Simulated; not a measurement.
# Sb2Hg2Na4, a composed functional: a self-consistent calculation at fixed positions

Program: an electronic-structure code (development build), plane waves with its own PAW datasets. The cell is a known structure type with other elements put in, at an estimated volume. It was generated, and needn't be a real material.

## Input

Lengths are in Å, energies in eV and positions fractional. Keys for the starting density, mixing and convergence are left out.

```yaml
crystal:
  lattice:
    - [4.765186, 3.883429, 0.0]
    - [4.765186, -3.883429, 0.0]
    - [0.0, 0.0, -5.999235]
  atoms:
    - { symbol: Sb, position: [0.2076, 0.7924, 0.75] }
    - { symbol: Sb, position: [0.7924, 0.2076, 0.25] }
    - { symbol: Hg, position: [0.5, 0.5, 0.0] }
    - { symbol: Hg, position: [0.5, 0.5, 0.5] }
    - { symbol: Na, position: [0.6614, 0.9836, 0.75] }
    - { symbol: Na, position: [0.3386, 0.0164, 0.25] }
    - { symbol: Na, position: [0.9836, 0.6614, 0.25] }
    - { symbol: Na, position: [0.0164, 0.3386, 0.75] }
kpoints:
  mp_grid: { grid: [3, 3, 3], shift: [0.5, 0.5, 0.0] }
magnetization:
  spin_polarized: false
scf:
  occupations: { method: fermi_dirac }
  lower_state_search: "off"
hamiltonian:
  pseudopotentials: { kind: paw }
  xc: { exchange: { slater: 0.45, rpw86: 0.55 }, correlation: lyp }
basis:
  ecutwfc: 420
```

## Result

- Free energy: -46085.1268 eV per cell, -5760.6409 eV per atom (its zero depends on the PAW datasets)
- Energy extrapolated to zero smearing: -46085.0787 eV per cell
- Valence electrons: 106
- k-points at the start of the run: 8
- Spin: not polarised

Electrons near each atom are the smooth valence density's integral over a sphere (radii in Å: Sb 1.40, Hg 1.40, Na 1.40). The spheres may overlap, only waves up to 11 Å⁻¹ are summed, and the values aren't ionic charges.

| Atom | Electrons |
|---|---|
| Sb 1 | 13.18 |
| Sb 2 | 13.18 |
| Hg 3 | 18.68 |
| Hg 4 | 18.68 |
| Na 5 | 8.25 |
| Na 6 | 8.25 |
| Na 7 | 8.25 |
| Na 8 | 8.25 |

Long-wave Fourier components of the smooth valence density, as its integral over the cell times exp(-iG·r), in electrons:

| h k l | d, Å | Re | Im |
|---|---|---|---|
| 1 0 0 | 6.021 | -20.8 | 0.00 |
| 0 1 0 | 6.021 | -20.8 | 0.00 |
| 1 1 0 | 4.765 | 37.7 | 0.00 |
| 0 1 1 | 4.250 | -10.6 | 0.00 |
| 0 1 -1 | 4.250 | 10.6 | 0.00 |
| 1 0 1 | 4.250 | 10.6 | 0.00 |
| 1 0 -1 | 4.250 | -10.6 | 0.00 |
| 1 -1 0 | 3.883 | -1.45 | 0.00 |
| 1 -1 1 | 3.260 | -14.8 | 0.00 |
| 1 -1 -1 | 3.260 | 14.8 | 0.00 |
| 2 0 0 | 3.010 | 16.9 | 0.00 |
| 0 2 0 | 3.010 | 16.9 | 0.00 |
| 0 0 2 | 3.000 | -19.4 | 0.00 |
| 1 2 0 | 2.940 | -33.6 | 0.00 |

This state isn't known to be the ground state.
